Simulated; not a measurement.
# CuI4N, a composed functional: a self-consistent calculation at fixed positions

Program: an electronic-structure code (development build), plane waves with its own PAW datasets. The cell is a known structure type with other elements put in, then strained and with its atoms displaced. It was generated, and needn't be a real material.

## Input

Lengths are in Å, energies in eV and positions fractional. Keys for the starting density, mixing and convergence are left out.

```yaml
crystal:
  lattice:
    - [9.159657, -0.16422, 0.108067]
    - [-0.145092, 9.201839, -0.167424]
    - [0.039767, -0.088952, 4.442979]
  atoms:
    - { symbol: Cu, position: [0.996024, 0.998375, 0.012269], spin: 1.0 }
    - { symbol: I, position: [0.071497, 0.269492, 0.070514], spin: 0.0 }
    - { symbol: I, position: [0.74521, 0.070627, 0.057323], spin: 0.0 }
    - { symbol: I, position: [0.268163, 0.938756, 0.054408], spin: 0.0 }
    - { symbol: "N", position: [0.01679, 0.009847, 0.606273], spin: 0.0 }
    - { symbol: I, position: [0.936274, 0.74011, 0.045959], spin: 0.0 }
kpoints:
  mp_grid: { grid: [1, 1, 2], shift: [0, 0, 0] }
magnetization:
  spin_polarized: true
scf:
  occupations: { method: fermi_dirac, width: 0.0108 }
hamiltonian:
  pseudopotentials: { kind: paw }
  xc: { exchange: pbe, correlation: pbe, exx: { coeff: 0.115 } }
basis:
  ecutwfc: 420
```

## Result

The hybrid ran on the mesh above. Its free energy and density were then corrected to a 2×2×4 mesh, by adding the change that a PBE run showed between the two meshes.

- Free energy: -37061.1292 eV per cell, -6176.8549 eV per atom (its zero depends on the PAW datasets)
- Valence electrons: 92
- k-points at the start of the run: 2
- Spin: collinear
- Total spin moment of the cell: about 3.8 μB

Electrons near each atom are the smooth valence density's integral over a sphere (radii in Å: Cu 1.40, I 1.40, N 1.02). The spheres may overlap, only waves up to 11 Å⁻¹ are summed, and the values aren't ionic charges. The spin moments are the program's own, from other spheres that don't overlap.

| Atom | Electrons | Spin moment, μB |
|---|---|---|
| Cu 1 | 19.15 | 0.22 |
| I 2 | 14.99 | 0.25 |
| I 3 | 15.04 | 0.20 |
| I 4 | 14.99 | 0.26 |
| N 5 | 4.33 | 1.38 |
| I 6 | 15.04 | 0.21 |

Long-wave Fourier components of the smooth valence density, as its integral over the cell times exp(-iG·r), in electrons:

| h k l | d, Å | Re | Im |
|---|---|---|---|
| 0 1 0 | 9.193 | 49.3 | -0.87 |
| 1 0 0 | 9.155 | 49.7 | -0.66 |
| 1 -1 0 | 6.597 | 18.1 | 0.29 |
| 1 1 0 | 6.382 | 17.4 | -0.06 |
| 0 2 0 | 4.596 | 12.4 | 0.35 |
| 2 0 0 | 4.577 | 11.8 | 1.33 |
| 0 0 1 | 4.440 | 61.7 | -16.9 |
| 1 -2 0 | 4.163 | -24.2 | -1.07 |
| 2 -1 0 | 4.153 | 15.9 | 0.91 |
| 0 1 -1 | 4.058 | 34.1 | 6.29 |
| 1 2 0 | 4.054 | 16.3 | -0.13 |
| 2 1 0 | 4.044 | -24.1 | 4.22 |
| 1 0 1 | 4.026 | 31.9 | -5.76 |
| 1 0 -1 | 3.964 | 32.4 | 6.70 |

This state isn't known to be the ground state.
